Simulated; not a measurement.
# Cu6Si6Gd3, r2SCAN: a self-consistent calculation at fixed positions

Program: an electronic-structure code (development build), plane waves with its own PAW datasets. The cell is a slab in vacuum. It was generated, and needn't be a real material.

## Input

Lengths are in Å, energies in eV and positions fractional. Keys for the starting density, mixing and convergence are left out.

```yaml
crystal:
  lattice:
    - [5.818893, 0.0, 0.0]
    - [1.373224, -3.770322, 0.0]
    - [0.0, 0.0, 22.251757]
  atoms:
    - { symbol: Cu, position: [0.660545, 0.16429, 0.106317] }
    - { symbol: Cu, position: [0.942176, 0.019424, 0.274545] }
    - { symbol: Cu, position: [0.223016, 0.872452, 0.437567] }
    - { symbol: Cu, position: [0.535293, 0.736529, 0.022759] }
    - { symbol: Cu, position: [0.82947, 0.576586, 0.188903] }
    - { symbol: Cu, position: [0.08637, 0.456842, 0.355488] }
    - { symbol: Si, position: [0.335833, 0.32838, 0.044116] }
    - { symbol: Si, position: [0.606252, 0.177649, 0.207727] }
    - { symbol: Si, position: [0.862365, 0.054662, 0.374626] }
    - { symbol: Si, position: [0.888536, 0.542229, 0.087069] }
    - { symbol: Si, position: [0.151199, 0.426499, 0.253976] }
    - { symbol: Si, position: [0.428248, 0.283743, 0.417047] }
    - { symbol: Gd, position: [0.246359, 0.879888, 0.146517] }
    - { symbol: Gd, position: [0.51899, 0.727478, 0.311802] }
    - { symbol: Gd, position: [0.790939, 0.608987, 0.478212] }
kpoints:
  mp_grid: { grid: [4, 5, 1], shift: [0.0, 0.0, 0.0] }
magnetization:
  spin_polarized: false
scf:
  occupations: { method: methfessel_paxton, width: 0.0668 }
hamiltonian:
  pseudopotentials: { kind: paw }
  xc: r2scan
basis:
  ecutwfc: 500
```

## Result

- Free energy: -71639.9099 eV per cell, -4775.9940 eV per atom (its zero depends on the PAW datasets)
- Energy extrapolated to zero smearing: -71639.9134 eV per cell
- Valence electrons: 192
- k-points at the start of the run: 11
- Spin: not polarised

Electrons near each atom are the smooth valence density's integral over a sphere (radii in Å: Cu 1.40, Si 1.40, Gd 1.40). The spheres may overlap, only waves up to 11 Å⁻¹ are summed, and the values aren't ionic charges.

| Atom | Electrons |
|---|---|
| Cu 1 | 18.91 |
| Cu 2 | 18.94 |
| Cu 3 | 18.68 |
| Cu 4 | 18.52 |
| Cu 5 | 18.94 |
| Cu 6 | 18.93 |
| Si 7 | 3.39 |
| Si 8 | 3.55 |
| Si 9 | 3.61 |
| Si 10 | 3.44 |
| Si 11 | 3.62 |
| Si 12 | 3.49 |
| Gd 13 | 15.87 |
| Gd 14 | 15.88 |
| Gd 15 | 15.83 |

Long-wave Fourier components of the smooth valence density, as its integral over the cell times exp(-iG·r), in electrons:

| h k l | d, Å | Re | Im |
|---|---|---|---|
| 0 0 1 | 22.252 | -3.01 | -121 |
| 0 0 2 | 11.126 | -0.77 | 0.87 |
| 0 0 3 | 7.417 | -2.77 | -36.4 |
| 0 0 4 | 5.563 | -1.57 | -0.14 |
| 1 0 0 | 5.468 | 4.93 | 14.6 |
| 1 0 1 | 5.310 | -23.5 | 1.24 |
| 1 0 -1 | 5.310 | -40.9 | 32.9 |
| 1 0 2 | 4.907 | -2.76 | 14.7 |
| 1 0 -2 | 4.907 | -53.7 | -24.0 |
| 0 0 5 | 4.450 | -11.5 | -8.75 |
| 1 0 3 | 4.401 | -28.3 | 3.02 |
| 1 0 -3 | 4.401 | 1.04 | -31.0 |
| 1 0 4 | 3.899 | 5.68 | 40.0 |
| 1 0 -4 | 3.899 | -13.9 | 2.21 |

This state isn't known to be the ground state.
